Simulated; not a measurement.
# B6Th, r2SCAN: a self-consistent calculation at fixed positions

Program: an electronic-structure code (development build), plane waves with its own PAW datasets. The cell is strained, with displaced atoms. It was generated, and needn't be a real material.

## Input

Lengths are in Å, energies in eV and positions fractional. Keys for the starting density, mixing and convergence are left out.

```yaml
crystal:
  lattice:
    - [4.16541, -0.075298, 0.021264]
    - [-0.075298, 4.112996, 0.018832]
    - [0.021264, 0.018832, 4.030925]
  atoms:
    - { symbol: B, position: [0.205888, 0.479294, 0.530177] }
    - { symbol: B, position: [0.540113, 0.248375, 0.519983] }
    - { symbol: B, position: [0.813941, 0.525293, 0.51208] }
    - { symbol: B, position: [0.537747, 0.808033, 0.504754] }
    - { symbol: B, position: [0.5155, 0.540744, 0.235923] }
    - { symbol: B, position: [0.477418, 0.490402, 0.860847] }
    - { symbol: Th, position: [0.022628, 0.954651, 0.01779] }
kpoints:
  mp_grid: { grid: [4, 5, 5], shift: [0.0, 0.5, 0.0] }
magnetization:
  spin_polarized: false
scf:
  occupations: { method: fermi_dirac, width: 0.1065 }
  lower_state_search: "off"
hamiltonian:
  pseudopotentials: { kind: paw }
  xc: r2scan
basis:
  ecutwfc: 500
```

## Result

- Free energy: -14185.9180 eV per cell, -2026.5597 eV per atom (its zero depends on the PAW datasets)
- Energy extrapolated to zero smearing: -14185.8861 eV per cell
- Valence electrons: 30
- k-points at the start of the run: 51
- Spin: not polarised

Electrons near each atom are the smooth valence density's integral over a sphere (radii in Å: B 1.15, Th 1.40). The spheres may overlap, only waves up to 11 Å⁻¹ are summed, and the values aren't ionic charges.

| Atom | Electrons |
|---|---|
| B 1 | 3.59 |
| B 2 | 3.79 |
| B 3 | 3.86 |
| B 4 | 3.62 |
| B 5 | 4.16 |
| B 6 | 3.57 |
| Th 7 | 8.56 |

Long-wave Fourier components of the smooth valence density, as its integral over the cell times exp(-iG·r), in electrons:

| h k l | d, Å | Re | Im |
|---|---|---|---|
| 1 0 0 | 4.163 | -0.40 | -0.07 |
| 0 1 0 | 4.111 | -1.26 | 2.14 |
| 0 0 1 | 4.031 | -0.39 | -0.33 |
| 1 -1 0 | 2.980 | 5.13 | -1.20 |
| 1 0 1 | 2.911 | 4.55 | -1.40 |
| 0 1 1 | 2.892 | 5.18 | 0.67 |
| 1 0 -1 | 2.881 | 3.76 | -1.20 |
| 1 1 0 | 2.873 | 4.28 | 0.62 |
| 0 1 -1 | 2.864 | 3.69 | 1.41 |
| 1 -1 1 | 2.397 | 3.42 | -1.38 |
| 1 -1 -1 | 2.395 | 3.43 | -0.21 |
| 1 1 1 | 2.355 | 3.16 | -0.34 |
| 1 1 -1 | 2.324 | 4.34 | 0.71 |
| 2 0 0 | 2.082 | 2.64 | -0.81 |

This state isn't known to be the ground state.
